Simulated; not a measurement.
# SrGeO3, r2SCAN: a self-consistent calculation at fixed positions

Program: an electronic-structure code (development build), plane waves with its own PAW datasets. The cell matches entry 2240649 of the Crystallography Open Database, at 1.006 times its volume per atom.

## Input

Lengths are in Å, energies in eV and positions fractional. Keys for the starting density, mixing and convergence are left out.

```yaml
crystal:
  lattice:
    - [3.804898, 0.0, 0.0]
    - [0.0, 3.804898, 0.0]
    - [0.0, 0.0, 3.804898]
  atoms:
    - { symbol: Sr, position: [0.0, 0.0, 0.0] }
    - { symbol: Ge, position: [0.5, 0.5, 0.5] }
    - { symbol: O, position: [0.0, 0.5, 0.5] }
    - { symbol: O, position: [0.5, 0.0, 0.5] }
    - { symbol: O, position: [0.5, 0.5, 0.0] }
kpoints:
  mp_grid: { grid: [5, 5, 5], shift: [0.5, 0.5, 0.5] }
magnetization:
  spin_polarized: false
scf:
  occupations: { method: fermi_dirac }
  lower_state_search: "off"
hamiltonian:
  pseudopotentials: { kind: paw }
  xc: r2scan
basis:
  ecutwfc: 500
```

## Result

- Free energy: -9568.1633 eV per cell, -1913.6327 eV per atom (its zero depends on the PAW datasets)
- Energy extrapolated to zero smearing: -9568.1633 eV per cell
- Valence electrons: 42
- k-points at the start of the run: 10
- Spin: not polarised

Electrons near each atom are the smooth valence density's integral over a sphere (radii in Å: Sr 1.40, Ge 1.40, O 0.95). The spheres may overlap, only waves up to 11 Å⁻¹ are summed, and the values aren't ionic charges.

| Atom | Electrons |
|---|---|
| Sr 1 | 8.13 |
| Ge 2 | 14.32 |
| O 3 | 5.82 |
| O 4 | 5.82 |
| O 5 | 5.82 |

Long-wave Fourier components of the smooth valence density, as its integral over the cell times exp(-iG·r), in electrons:

| h k l | d, Å | Re | Im |
|---|---|---|---|
| 0 0 1 | 3.805 | -9.73 | 0.00 |
| 0 1 0 | 3.805 | -9.73 | 0.00 |
| 1 0 0 | 3.805 | -9.73 | 0.00 |
| 0 1 1 | 2.691 | 8.67 | 0.00 |
| 0 1 -1 | 2.691 | 8.67 | 0.00 |
| 1 0 1 | 2.691 | 8.67 | 0.00 |
| 1 0 -1 | 2.691 | 8.67 | 0.00 |
| 1 1 0 | 2.691 | 8.67 | 0.00 |
| 1 -1 0 | 2.691 | 8.67 | 0.00 |
| 1 1 1 | 2.197 | 5.41 | 0.00 |
| 1 1 -1 | 2.197 | 5.41 | 0.00 |
| 1 -1 1 | 2.197 | 5.41 | 0.00 |
| 1 -1 -1 | 2.197 | 5.41 | 0.00 |
| 0 0 2 | 1.902 | 17.6 | 0.00 |

This state isn't known to be the ground state.
